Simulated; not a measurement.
# ZnBiCs2Cl6, r2SCAN: a self-consistent calculation at fixed positions

Program: an electronic-structure code (development build), plane waves with its own PAW datasets. The cell is a known structure type with other elements put in, then strained and with its atoms displaced. It was generated, and needn't be a real material.

## Input

Lengths are in Å, energies in eV and positions fractional. Keys for the starting density, mixing and convergence are left out.

```yaml
crystal:
  lattice:
    - [-0.009482, 5.562151, 5.563007]
    - [5.588027, -0.007625, 5.561149]
    - [5.591198, 5.563464, -0.010796]
  atoms:
    - { symbol: Zn, position: [0.006761, 0.001448, 0.989003] }
    - { symbol: Bi, position: [0.496391, 0.495162, 0.508275] }
    - { symbol: Cs, position: [0.263268, 0.247597, 0.244815] }
    - { symbol: Cs, position: [0.736583, 0.757715, 0.750053] }
    - { symbol: Cl, position: [0.742947, 0.268602, 0.244204] }
    - { symbol: Cl, position: [0.252442, 0.744359, 0.255313] }
    - { symbol: Cl, position: [0.255585, 0.748687, 0.745617] }
    - { symbol: Cl, position: [0.762245, 0.23475, 0.75035] }
    - { symbol: Cl, position: [0.254288, 0.260259, 0.74446] }
    - { symbol: Cl, position: [0.748695, 0.755114, 0.246079] }
kpoints:
  mp_grid: { grid: [3, 3, 3], shift: [0.0, 0.0, 0.0] }
magnetization:
  spin_polarized: false
scf:
  occupations: { method: fermi_dirac, width: 0.1089 }
  lower_state_search: "off"
hamiltonian:
  pseudopotentials: { kind: paw }
  xc: r2scan
basis:
  ecutwfc: 500
```

## Result

- Free energy: -33624.8554 eV per cell, -3362.4855 eV per atom (its zero depends on the PAW datasets)
- Energy extrapolated to zero smearing: -33624.8127 eV per cell
- Valence electrons: 87
- k-points at the start of the run: 14
- Spin: not polarised

Electrons near each atom are the smooth valence density's integral over a sphere (radii in Å: Zn 1.40, Bi 1.40, Cs 1.40, Cl 1.28). The spheres may overlap, only waves up to 11 Å⁻¹ are summed, and the values aren't ionic charges.

| Atom | Electrons |
|---|---|
| Zn 1 | 10.72 |
| Bi 2 | 12.53 |
| Cs 3 | 6.67 |
| Cs 4 | 6.67 |
| Cl 5 | 6.18 |
| Cl 6 | 6.17 |
| Cl 7 | 6.19 |
| Cl 8 | 6.18 |
| Cl 9 | 6.20 |
| Cl 10 | 6.17 |

Long-wave Fourier components of the smooth valence density, as its integral over the cell times exp(-iG·r), in electrons:

| h k l | d, Å | Re | Im |
|---|---|---|---|
| 0 0 1 | 6.445 | -1.68 | 1.33 |
| 1 0 0 | 6.442 | -3.16 | -0.70 |
| 0 1 0 | 6.440 | -1.85 | -0.37 |
| 1 1 1 | 6.428 | -1.97 | 0.22 |
| 0 1 1 | 5.594 | 21.5 | 0.98 |
| 1 1 0 | 5.567 | 21.5 | 0.61 |
| 1 0 1 | 5.567 | 21.5 | 1.14 |
| 1 0 -1 | 3.951 | 18.7 | -0.10 |
| 1 -1 0 | 3.948 | 18.9 | 0.64 |
| 1 1 2 | 3.944 | 18.7 | 0.49 |
| 1 2 1 | 3.942 | 18.8 | 2.29 |
| 0 1 -1 | 3.940 | 18.7 | -1.10 |
| 2 1 1 | 3.933 | 18.7 | 0.65 |
| 1 -1 -1 | 3.373 | 2.45 | -1.32 |

This state isn't known to be the ground state.
